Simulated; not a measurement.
# MnPt3, a composed functional: a self-consistent calculation at fixed positions

Program: an electronic-structure code (development build), plane waves with its own PAW datasets. The cell matches entry 1539005 of the Crystallography Open Database, at 1.022 times its volume per atom.

## Input

Lengths are in Å, energies in eV and positions fractional. Keys for the starting density, mixing and convergence are left out.

```yaml
crystal:
  lattice:
    - [3.925691, 0.0, 0.0]
    - [0.0, 3.925691, 0.0]
    - [0.0, 0.0, 3.925691]
  atoms:
    - { symbol: Mn, position: [0.0, 0.0, 0.0], spin: 4.5 }
    - { symbol: Pt, position: [0.0, 0.5, 0.5] }
    - { symbol: Pt, position: [0.5, 0.0, 0.5] }
    - { symbol: Pt, position: [0.5, 0.5, 0.0] }
kpoints:
  mp_grid: { grid: [3, 3, 3], shift: [0, 0, 0] }
magnetization:
  spin_polarized: true
scf:
  occupations: { method: fermi_dirac }
hamiltonian:
  pseudopotentials: { kind: paw }
  xc:
    exchange: pbe
    correlation: pbe
    exx: { coeff: 0.432, omega: 0.193 }
basis:
  ecutwfc: 420
```

## Result

The hybrid ran on the mesh above. Its free energy and density were then corrected to a 5×5×5 mesh, by adding the change that a PBE run showed between the two meshes.

- Free energy: -41481.2251 eV per cell, -10370.3063 eV per atom (its zero depends on the PAW datasets)
- Valence electrons: 69
- k-points at the start of the run: 4
- Spin: collinear
- Total spin moment of the cell: about 4.7 μB

Electrons near each atom are the smooth valence density's integral over a sphere (radii in Å: Mn 1.40, Pt 1.40). The spheres may overlap, only waves up to 11 Å⁻¹ are summed, and the values aren't ionic charges. The spin moments are the program's own, from other spheres that don't overlap.

| Atom | Electrons | Spin moment, μB |
|---|---|---|
| Mn 1 | 14.17 | 4.43 |
| Pt 2 | 17.14 | 0.16 |
| Pt 3 | 17.14 | 0.16 |
| Pt 4 | 17.14 | 0.16 |

Long-wave Fourier components of the smooth valence density, as its integral over the cell times exp(-iG·r), in electrons:

| h k l | d, Å | Re | Im |
|---|---|---|---|
| 0 0 1 | 3.926 | -1.49 | 0.00 |
| 0 1 0 | 3.926 | -1.49 | 0.00 |
| 1 0 0 | 3.926 | -1.49 | 0.00 |
| 0 1 1 | 2.776 | -0.27 | 0.00 |
| 0 1 -1 | 2.776 | -0.27 | 0.00 |
| 1 0 1 | 2.776 | -0.27 | 0.00 |
| 1 0 -1 | 2.776 | -0.27 | 0.00 |
| 1 1 0 | 2.776 | -0.27 | 0.00 |
| 1 -1 0 | 2.776 | -0.27 | 0.00 |
| 1 1 1 | 2.267 | 31.8 | 0.00 |
| 1 1 -1 | 2.267 | 31.8 | 0.00 |
| 1 -1 1 | 2.267 | 31.8 | 0.00 |
| 1 -1 -1 | 2.267 | 31.8 | 0.00 |
| 0 0 2 | 1.963 | 25.9 | 0.00 |

This state isn't known to be the ground state.
